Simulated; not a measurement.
# Cu2Te4Ga2, a composed functional: a self-consistent calculation at fixed positions

Program: an electronic-structure code (development build), plane waves with its own PAW datasets. The cell is strained, with displaced atoms. It was generated, and needn't be a real material.

## Input

Lengths are in Å, energies in eV and positions fractional. Keys for the starting density, mixing and convergence are left out.

```yaml
crystal:
  lattice:
    - [-0.007786, 6.023437, 0.077268]
    - [6.167303, -0.007786, -0.002567]
    - [3.082309, 2.93106, -5.998335]
  atoms:
    - { symbol: Cu, position: [0.005588, 0.997014, 0.000605] }
    - { symbol: Cu, position: [0.76377, 0.237168, 0.513074] }
    - { symbol: Te, position: [0.354468, 0.371885, 0.742097] }
    - { symbol: Te, position: [0.654822, 0.131695, 0.235411] }
    - { symbol: Te, position: [0.882189, 0.883675, 0.745623] }
    - { symbol: Te, position: [0.120007, 0.635278, 0.252209] }
    - { symbol: Ga, position: [0.496715, 0.509879, 0.994589] }
    - { symbol: Ga, position: [0.251548, 0.754405, 0.491413] }
kpoints:
  mp_grid: { grid: [4, 4, 3], shift: [0.0, 0.5, 0.0] }
magnetization:
  spin_polarized: false
scf:
  occupations: { method: fermi_dirac }
  lower_state_search: "off"
hamiltonian:
  pseudopotentials: { kind: paw }
  xc: { exchange: r2scan, correlation: pbe }
basis:
  ecutwfc: 500
```

## Result

- Free energy: -48820.7288 eV per cell, -6102.5911 eV per atom (its zero depends on the PAW datasets)
- Energy extrapolated to zero smearing: -48820.7285 eV per cell
- Valence electrons: 128
- k-points at the start of the run: 24
- Spin: not polarised

Electrons near each atom are the smooth valence density's integral over a sphere (radii in Å: Cu 1.40, Te 1.40, Ga 1.40). The spheres may overlap, only waves up to 11 Å⁻¹ are summed, and the values aren't ionic charges.

| Atom | Electrons |
|---|---|
| Cu 1 | 18.59 |
| Cu 2 | 18.46 |
| Te 3 | 14.20 |
| Te 4 | 14.17 |
| Te 5 | 14.24 |
| Te 6 | 14.24 |
| Ga 7 | 11.87 |
| Ga 8 | 12.02 |

Long-wave Fourier components of the smooth valence density, as the integral over the cell of the density times exp(-iG·r), in electrons:

| h k l | d, Å | Re | Im |
|---|---|---|---|
| 0 0 1 | 6.034 | 0.07 | 1.19 |
| 0 1 1 | 5.494 | 8.48 | 6.34 |
| 0 1 0 | 5.490 | 8.73 | -5.52 |
| 1 0 0 | 5.444 | 11.3 | 5.50 |
| 1 0 1 | 5.334 | 5.37 | -6.23 |
| 1 -1 0 | 4.314 | 0.26 | 4.56 |
| 1 1 1 | 4.303 | 0.18 | -2.84 |
| 1 -1 -1 | 3.541 | 49.8 | -44.4 |
| 1 1 0 | 3.533 | 53.0 | 41.1 |
| 1 -1 1 | 3.479 | 47.5 | 39.1 |
| 1 1 2 | 3.475 | 51.1 | -43.9 |
| 1 0 -1 | 3.385 | 3.17 | -4.67 |
| 0 1 2 | 3.371 | 1.21 | -6.59 |
| 0 1 -1 | 3.368 | 2.72 | 5.87 |

This state isn't known to be the ground state.
